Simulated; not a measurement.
# Mg3Rh3As3, a composed functional: a self-consistent calculation at fixed positions

Program: an electronic-structure code (development build), plane waves with its own PAW datasets. The cell is a known structure type with other elements put in, then strained and with its atoms displaced. It was generated, and needn't be a real material.

## Input

Lengths are in Å, energies in eV and positions fractional. Keys for the starting density, mixing and convergence are left out.

```yaml
crystal:
  lattice:
    - [6.751096, 0.053815, -0.082364]
    - [-3.328943, 5.500873, 0.045319]
    - [-0.047192, 0.002737, 3.732613]
  atoms:
    - { symbol: Mg, position: [0.577497, 0.980362, 0.500528] }
    - { symbol: Mg, position: [0.412135, 0.406894, 0.555387] }
    - { symbol: Mg, position: [0.003399, 0.558255, 0.447128] }
    - { symbol: Rh, position: [0.276443, 0.009902, 0.018691] }
    - { symbol: Rh, position: [0.764362, 0.716507, 0.98167] }
    - { symbol: Rh, position: [0.00858, 0.259963, 0.032494] }
    - { symbol: As, position: [0.033672, 0.972429, 0.500801] }
    - { symbol: As, position: [0.315779, 0.658379, 0.029841] }
    - { symbol: As, position: [0.649532, 0.32265, 0.956778] }
kpoints:
  mp_grid: { grid: [2, 2, 3], shift: [0, 0, 0] }
magnetization:
  spin_polarized: false
scf:
  occupations: { method: fermi_dirac }
hamiltonian:
  pseudopotentials: { kind: paw }
  xc:
    exchange: hjs_pbesol
    correlation: pbesol
    exx: { coeff: 0.302, omega: 0.215 }
basis:
  ecutwfc: 420
```

## Result

The hybrid ran on the mesh above. Its free energy and density were then corrected to a 3×3×5 mesh, by adding the change that a PBEsol run showed between the two meshes.

- Free energy: -39328.6587 eV per cell, -4369.8510 eV per atom (its zero depends on the PAW datasets)
- Valence electrons: 126
- k-points at the start of the run: 8
- Spin: not polarised

Electrons near each atom are the smooth valence density's integral over a sphere (radii in Å: Mg 1.40, Rh 1.40, As 1.40). The spheres may overlap, only waves up to 11 Å⁻¹ are summed, and the values aren't ionic charges.

| Atom | Electrons |
|---|---|
| Mg 1 | 9.06 |
| Mg 2 | 9.21 |
| Mg 3 | 9.29 |
| Rh 4 | 16.76 |
| Rh 5 | 16.55 |
| Rh 6 | 16.48 |
| As 7 | 14.45 |
| As 8 | 14.57 |
| As 9 | 14.73 |

Long-wave Fourier components of the smooth valence density, as its integral over the cell times exp(-iG·r), in electrons:

| h k l | d, Å | Re | Im |
|---|---|---|---|
| 1 0 0 | 5.803 | 7.04 | -5.56 |
| 1 -1 0 | 5.719 | 4.59 | -8.11 |
| 0 1 0 | 5.527 | 3.81 | -0.36 |
| 0 0 1 | 3.732 | 25.7 | -1.46 |
| 2 -1 0 | 3.374 | 13.9 | 10.5 |
| 1 1 0 | 3.257 | 5.46 | -8.86 |
| 1 -2 0 | 3.212 | 6.65 | -14.0 |
| 1 0 -1 | 3.168 | 0.85 | 8.11 |
| 1 -1 -1 | 3.157 | -9.67 | -7.41 |
| 1 0 1 | 3.110 | -10.1 | -6.50 |
| 0 1 1 | 3.095 | -4.42 | -3.85 |
| 1 -1 1 | 3.094 | -0.15 | 4.46 |
| 0 1 -1 | 3.090 | -9.87 | -1.13 |
| 2 0 0 | 2.901 | 3.50 | -1.78 |

This state isn't known to be the ground state.
